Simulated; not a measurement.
# TaCuO2, PBE +U: a self-consistent calculation at fixed positions

Program: an electronic-structure code (development build), plane waves with its own PAW datasets. The cell is a known structure type with other elements put in, at an estimated volume. It was generated, and needn't be a real material.

## Input

Lengths are in Å, energies in eV and positions fractional. Keys for the starting density, mixing and convergence are left out.

```yaml
crystal:
  lattice:
    - [3.078347, 0.0, 0.0]
    - [-1.539173, 2.665931, 0.0]
    - [0.0, -1.777284, 5.705808]
  atoms:
    - { symbol: Ta, position: [0.5, 0.0, 0.5] }
    - { symbol: Cu, position: [0.0, 0.0, 0.0] }
    - { symbol: O, position: [0.119, 0.238, 0.357] }
    - { symbol: O, position: [0.881, 0.762, 0.643] }
kpoints:
  mp_grid: { grid: [7, 7, 3], shift: [0.0, 0.0, 0.5] }
magnetization:
  spin_polarized: false
scf:
  occupations: { method: gaussian, width: 0.085 }
  lower_state_search: "off"
hamiltonian:
  pseudopotentials: { kind: paw }
  xc: pbe
  hubbard:
    projectors: all-electron-ortho-atomic
    sites: [{ species: Cu, l: d, u: 7.8, j: 0.69 }]
basis:
  ecutwfc: 420
```

## Result

- Free energy: -17690.4764 eV per cell, -4422.6191 eV per atom (its zero depends on the PAW datasets)
- Energy extrapolated to zero smearing: -17690.4728 eV per cell
- Valence electrons: 44
- k-points at the start of the run: 44
- Spin: not polarised

Electrons near each atom are the smooth valence density's integral over a sphere (radii in Å: Ta 1.40, Cu 1.40, O 0.95). The spheres may overlap, only waves up to 11 Å⁻¹ are summed, and the values aren't ionic charges.

| Atom | Electrons |
|---|---|
| Ta 1 | 12.41 |
| Cu 2 | 18.48 |
| O 3 | 5.99 |
| O 4 | 5.99 |

Eigenvalues of the Hubbard occupation matrices (for one spin):

- Cu 2 3d: 0.96 0.99 0.99 1.00 1.00

Long-wave Fourier components of the smooth valence density, as its integral over the cell times exp(-iG·r), in electrons:

| h k l | d, Å | Re | Im |
|---|---|---|---|
| 0 0 1 | 5.706 | 0.36 | 0.00 |
| 0 0 2 | 2.853 | 18.6 | 0.00 |
| 0 1 -1 | 2.634 | 14.0 | 0.00 |
| 1 0 0 | 2.634 | 14.0 | 0.00 |
| 1 -1 0 | 2.634 | 14.0 | 0.00 |
| 0 1 0 | 2.545 | 19.4 | 0.00 |
| 1 0 -1 | 2.545 | 19.4 | 0.00 |
| 1 -1 1 | 2.545 | 19.4 | 0.00 |
| 0 1 -2 | 2.263 | 9.86 | 0.00 |
| 1 -1 -1 | 2.263 | 9.86 | 0.00 |
| 1 0 1 | 2.263 | 9.86 | 0.00 |
| 1 0 -2 | 2.103 | 2.62 | 0.00 |
| 1 -1 2 | 2.103 | 2.62 | 0.00 |
| 0 1 1 | 2.103 | 2.62 | 0.00 |

This state isn't known to be the ground state.
